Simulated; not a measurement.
# N8Zr6, LDA: a self-consistent calculation at fixed positions

Program: an electronic-structure code (development build), plane waves with its own PAW datasets. The cell is strained, with displaced atoms. It was generated, and needn't be a real material.

## Input

Lengths are in Å, energies in eV and positions fractional. Keys for the starting density, mixing and convergence are left out.

```yaml
crystal:
  lattice:
    - [-3.341585, 3.423201, 3.43468]
    - [3.252696, -3.353144, 3.275734]
    - [3.457895, 3.469454, -3.364622]
  atoms:
    - { symbol: "N", position: [0.127856, 0.113949, 0.124097] }
    - { symbol: "N", position: [0.871693, 0.503892, 0.998036] }
    - { symbol: "N", position: [0.49742, 0.998197, 0.366882] }
    - { symbol: "N", position: [0.998941, 0.875001, 0.502424] }
    - { symbol: "N", position: [0.367726, 0.493373, 0.006383] }
    - { symbol: "N", position: [0.62181, 0.621206, 0.61896] }
    - { symbol: "N", position: [0.993396, 0.355789, 0.498228] }
    - { symbol: "N", position: [0.497074, 0.002024, 0.865739] }
    - { symbol: Zr, position: [0.260895, 0.622881, 0.37791] }
    - { symbol: Zr, position: [0.375827, 0.247109, 0.622879] }
    - { symbol: Zr, position: [0.748329, 0.876238, 0.121528] }
    - { symbol: Zr, position: [0.125453, 0.754514, 0.873783] }
    - { symbol: Zr, position: [0.625117, 0.376666, 0.253753] }
    - { symbol: Zr, position: [0.872655, 0.123902, 0.748367] }
kpoints:
  mp_grid: { grid: [4, 4, 4], shift: [0.5, 0.0, 0.5] }
magnetization:
  spin_polarized: false
scf:
  occupations: { method: methfessel_paxton, width: 0.2873 }
  lower_state_search: "off"
hamiltonian:
  pseudopotentials: { kind: paw }
  xc: lda
basis:
  ecutwfc: 420
```

## Result

- Free energy: -27479.3715 eV per cell, -1962.8122 eV per atom (its zero depends on the PAW datasets)
- Energy extrapolated to zero smearing: -27479.3723 eV per cell
- Valence electrons: 112
- k-points at the start of the run: 32
- Spin: not polarised

Electrons near each atom are the smooth valence density's integral over a sphere (radii in Å: N 1.02, Zr 1.40). The spheres may overlap, only waves up to 11 Å⁻¹ are summed, and the values aren't ionic charges.

| Atom | Electrons |
|---|---|
| N 1 | 4.96 |
| N 2 | 4.91 |
| N 3 | 4.94 |
| N 4 | 4.93 |
| N 5 | 4.91 |
| N 6 | 4.98 |
| N 7 | 4.91 |
| N 8 | 4.93 |
| Zr 9 | 10.31 |
| Zr 10 | 10.36 |
| Zr 11 | 10.30 |
| Zr 12 | 10.39 |
| Zr 13 | 10.35 |
| Zr 14 | 10.34 |

Long-wave Fourier components of the smooth valence density, as its integral over the cell times exp(-iG·r), in electrons:

| h k l | d, Å | Re | Im |
|---|---|---|---|
| 0 0 1 | 4.890 | -0.53 | 0.04 |
| 1 0 0 | 4.858 | -0.86 | -0.02 |
| 1 0 -1 | 4.808 | 0.87 | -1.00 |
| 0 1 -1 | 4.755 | 0.35 | 0.06 |
| 1 -1 0 | 4.724 | 0.82 | -0.14 |
| 0 1 0 | 4.680 | 0.88 | -0.32 |
| 1 -1 1 | 3.444 | 0.11 | -1.26 |
| 1 1 -1 | 3.354 | -0.60 | 0.99 |
| 1 -1 -1 | 3.353 | -0.67 | -0.11 |
| 1 0 1 | 2.827 | 4.83 | 9.15 |
| 0 1 -2 | 2.813 | 3.54 | 9.07 |
| 1 0 -2 | 2.798 | -3.57 | -8.33 |
| 2 -1 0 | 2.787 | -3.86 | 8.07 |
| 2 0 -1 | 2.779 | 3.09 | -9.38 |

This state isn't known to be the ground state.
